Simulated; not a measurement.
# S4Cr2Cu2, r2SCAN: a self-consistent calculation at fixed positions

Program: an electronic-structure code (development build), plane waves with its own PAW datasets. The cell matches entry 1537383 of the Crystallography Open Database, at 1.030 times its volume per atom.

## Input

Lengths are in Å, energies in eV and positions fractional. Keys for the starting density, mixing and convergence are left out.

```yaml
crystal:
  lattice:
    - [1.76356856, -1.01820328, 12.70658216]
    - [-1.76356856, 1.01819318, 6.35329108]
    - [1.76356856, 3.05458963, 0.0]
  atoms:
    - { symbol: S, position: [0.26, 0.26, 0.0] }
    - { symbol: S, position: [0.76, 0.26, 0.5] }
    - { symbol: Cr, position: [0.36, 0.86, 0.5], spin: 3.0 }
    - { symbol: Cr, position: [0.86, 0.86, 0.0], spin: -3.0 }
    - { symbol: S, position: [0.13, 0.13, 0.0] }
    - { symbol: S, position: [0.63, 0.13, 0.5] }
    - { symbol: Cu, position: [0.0, 0.0, 0.0], spin: 1.0 }
    - { symbol: Cu, position: [0.5, 0.0, 0.5], spin: -1.0 }
kpoints:
  mp_grid: { grid: [3, 6, 5], shift: [0.5, 0.0, 0.0] }
magnetization:
  spin_polarized: true
scf:
  occupations: { method: gaussian, width: 0.0441 }
hamiltonian:
  pseudopotentials: { kind: paw }
  xc: r2scan
basis:
  ecutwfc: 500
```

## Result

- Free energy: -23653.9670 eV per cell, -2956.7459 eV per atom (its zero depends on the PAW datasets)
- Energy extrapolated to zero smearing: -23653.9670 eV per cell
- Valence electrons: 90
- k-points at the start of the run: 30
- Spin: collinear
- Total spin moment of the cell: about 0.0 μB

Electrons near each atom are the smooth valence density's integral over a sphere (radii in Å: S 1.32, Cr 1.40, Cu 1.40). The spheres may overlap, only waves up to 11 Å⁻¹ are summed, and the values aren't ionic charges. The spin moments are the program's own, from other spheres that don't overlap.

| Atom | Electrons | Spin moment, μB |
|---|---|---|
| S 1 | 5.61 | -0.01 |
| S 2 | 5.61 | 0.01 |
| Cr 3 | 13.59 | 2.59 |
| Cr 4 | 13.59 | -2.59 |
| S 5 | 5.50 | -0.04 |
| S 6 | 5.50 | 0.04 |
| Cu 7 | 18.36 | -0.03 |
| Cu 8 | 18.36 | 0.03 |

Long-wave Fourier components of the smooth valence density, as its integral over the cell times exp(-iG·r), in electrons:

| h k l | d, Å | Re | Im |
|---|---|---|---|
| 2 1 0 | 6.353 | 7.63 | 15.4 |
| 4 2 0 | 3.177 | 36.0 | -8.57 |
| 0 1 0 | 3.016 | 44.5 | 5.37 |
| 1 0 1 | 3.016 | 44.5 | 5.36 |
| 1 0 -1 | 3.016 | 44.5 | 5.36 |
| 2 0 0 | 2.909 | 20.1 | 13.8 |
| 1 1 1 | 2.909 | 20.1 | 13.8 |
| 1 1 -1 | 2.909 | 20.1 | 13.8 |
| 3 1 1 | 2.572 | 11.3 | -6.60 |
| 3 1 -1 | 2.572 | 11.3 | -6.60 |
| 2 2 0 | 2.572 | 11.3 | -6.61 |
| 4 1 0 | 2.384 | 18.2 | -15.4 |
| 3 2 1 | 2.384 | 18.3 | -15.4 |
| 3 2 -1 | 2.384 | 18.3 | -15.4 |

This state isn't known to be the ground state.
